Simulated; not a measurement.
# SnAg3, a composed functional: a self-consistent calculation at fixed positions

Program: an electronic-structure code (development build), plane waves with its own PAW datasets. The cell is a known structure type with other elements put in, then strained and with its atoms displaced. It was generated, and needn't be a real material.

## Input

Lengths are in Å, energies in eV and positions fractional. Keys for the starting density, mixing and convergence are left out.

```yaml
crystal:
  lattice:
    - [-0.02675, 4.435311, -0.020457]
    - [4.368149, -0.02675, 0.034467]
    - [2.139537, 2.222776, -4.049772]
  atoms:
    - { symbol: Sn, position: [0.0006, 0.008905, 0.992403] }
    - { symbol: Ag, position: [0.754398, 0.244345, 0.500097] }
    - { symbol: Ag, position: [0.245786, 0.747185, 0.504497] }
    - { symbol: Ag, position: [0.498895, 0.494512, 0.006304] }
kpoints:
  mp_grid: { grid: [5, 5, 5], shift: [0.5, 0.0, 0.5] }
magnetization:
  spin_polarized: false
scf:
  occupations: { method: gaussian, width: 0.2194 }
  lower_state_search: "off"
hamiltonian:
  pseudopotentials: { kind: paw }
  xc: { exchange: r2scan, correlation: pbe }
basis:
  ecutwfc: 500
```

## Result

- Free energy: -28848.8196 eV per cell, -7212.2049 eV per atom (its zero depends on the PAW datasets)
- Energy extrapolated to zero smearing: -28848.8091 eV per cell
- Valence electrons: 71
- k-points at the start of the run: 63
- Spin: not polarised

Electrons near each atom are the smooth valence density's integral over a sphere (radii in Å: Sn 1.40, Ag 1.40). The spheres may overlap, only waves up to 11 Å⁻¹ are summed, and the values aren't ionic charges.

| Atom | Electrons |
|---|---|
| Sn 1 | 12.19 |
| Ag 2 | 18.05 |
| Ag 3 | 18.05 |
| Ag 4 | 18.03 |

Long-wave Fourier components of the smooth valence density, as its integral over the cell times exp(-iG·r), in electrons:

| h k l | d, Å | Re | Im |
|---|---|---|---|
| 0 0 1 | 4.056 | -4.96 | 0.32 |
| 1 0 1 | 3.906 | -5.29 | 0.92 |
| 1 0 0 | 3.877 | -4.09 | -0.14 |
| 0 1 0 | 3.871 | -4.65 | -1.05 |
| 0 1 1 | 3.821 | -5.57 | -0.01 |
| 1 -1 0 | 3.131 | -4.59 | 0.79 |
| 1 1 1 | 3.093 | -4.58 | -0.38 |
| 1 -1 1 | 2.500 | 39.2 | -0.96 |
| 1 1 0 | 2.465 | 38.7 | 0.61 |
| 1 -1 -1 | 2.458 | 38.6 | -0.11 |
| 1 1 2 | 2.454 | 38.6 | -0.23 |
| 1 0 2 | 2.318 | -3.81 | 1.30 |
| 0 1 -1 | 2.315 | -3.69 | -1.38 |
| 1 0 -1 | 2.300 | -4.56 | -0.79 |

This state isn't known to be the ground state.
